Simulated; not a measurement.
# S4O4C4Ca2, a composed functional: a self-consistent calculation at fixed positions

Program: an electronic-structure code (development build), plane waves with its own PAW datasets. The cell is a known structure type with other elements put in, at an estimated volume. It was generated, and needn't be a real material.

## Input

Lengths are in Å, energies in eV and positions fractional. Keys for the starting density, mixing and convergence are left out.

```yaml
crystal:
  lattice:
    - [4.860785, 3.246926, 0.0]
    - [4.860785, -3.246926, 0.0]
    - [0.113875, 0.0, -7.956474]
  atoms:
    - { symbol: S, position: [0.7378, 0.8571, 0.32446] }
    - { symbol: S, position: [0.1429, 0.2622, 0.17554] }
    - { symbol: S, position: [0.2622, 0.1429, 0.67554] }
    - { symbol: S, position: [0.8571, 0.7378, 0.82446] }
    - { symbol: O, position: [0.7714, 0.3418, 0.5504] }
    - { symbol: O, position: [0.6582, 0.2286, 0.9496] }
    - { symbol: O, position: [0.2286, 0.6582, 0.4496] }
    - { symbol: O, position: [0.3418, 0.7714, 0.0504] }
    - { symbol: C, position: [0.9764, 0.256, 0.6015] }
    - { symbol: C, position: [0.744, 0.0236, 0.8985] }
    - { symbol: C, position: [0.0236, 0.744, 0.3985] }
    - { symbol: C, position: [0.256, 0.9764, 0.1015] }
    - { symbol: Ca, position: [0.59235, 0.40765, 0.25] }
    - { symbol: Ca, position: [0.40765, 0.59235, 0.75] }
kpoints:
  mp_grid: { grid: [4, 4, 3], shift: [0.0, 0.0, 0.5] }
magnetization:
  spin_polarized: false
scf:
  occupations: { method: fermi_dirac }
  lower_state_search: "off"
hamiltonian:
  pseudopotentials: { kind: paw }
  xc: { exchange: pbe, correlation: pbe }
basis:
  ecutwfc: 420
```

## Result

- Free energy: -10511.1282 eV per cell, -750.7949 eV per atom (its zero depends on the PAW datasets)
- Energy extrapolated to zero smearing: -10510.9433 eV per cell
- Valence electrons: 84
- k-points at the start of the run: 17
- Spin: not polarised

Electrons near each atom are the smooth valence density's integral over a sphere (radii in Å: S 1.32, O 0.95, C 1.06, Ca 1.40). The spheres may overlap, only waves up to 11 Å⁻¹ are summed, and the values aren't ionic charges.

| Atom | Electrons |
|---|---|
| S 1 | 5.59 |
| S 2 | 5.59 |
| S 3 | 5.59 |
| S 4 | 5.59 |
| O 5 | 6.02 |
| O 6 | 6.02 |
| O 7 | 6.02 |
| O 8 | 6.02 |
| C 9 | 4.95 |
| C 10 | 4.95 |
| C 11 | 4.95 |
| C 12 | 4.95 |
| Ca 13 | 8.35 |
| Ca 14 | 8.35 |

Long-wave Fourier components of the smooth valence density, as its integral over the cell times exp(-iG·r), in electrons:

| h k l | d, Å | Re | Im |
|---|---|---|---|
| 0 1 0 | 5.400 | -6.31 | 0.00 |
| 1 0 0 | 5.400 | -6.31 | 0.00 |
| 1 1 0 | 4.860 | 18.0 | 0.00 |
| 0 1 1 | 4.485 | 9.36 | 0.00 |
| 1 0 1 | 4.485 | -9.36 | 0.00 |
| 0 1 -1 | 4.452 | 8.50 | 0.00 |
| 1 0 -1 | 4.452 | -8.50 | 0.00 |
| 0 0 2 | 3.978 | -2.78 | 0.00 |
| 1 -1 0 | 3.247 | -4.60 | 0.00 |
| 0 1 2 | 3.215 | -5.14 | 0.00 |
| 1 0 2 | 3.215 | -5.14 | 0.00 |
| 0 1 -2 | 3.191 | 17.3 | 0.00 |
| 1 0 -2 | 3.191 | 17.3 | 0.00 |
| 1 1 2 | 3.100 | -15.4 | 0.00 |

This state isn't known to be the ground state.
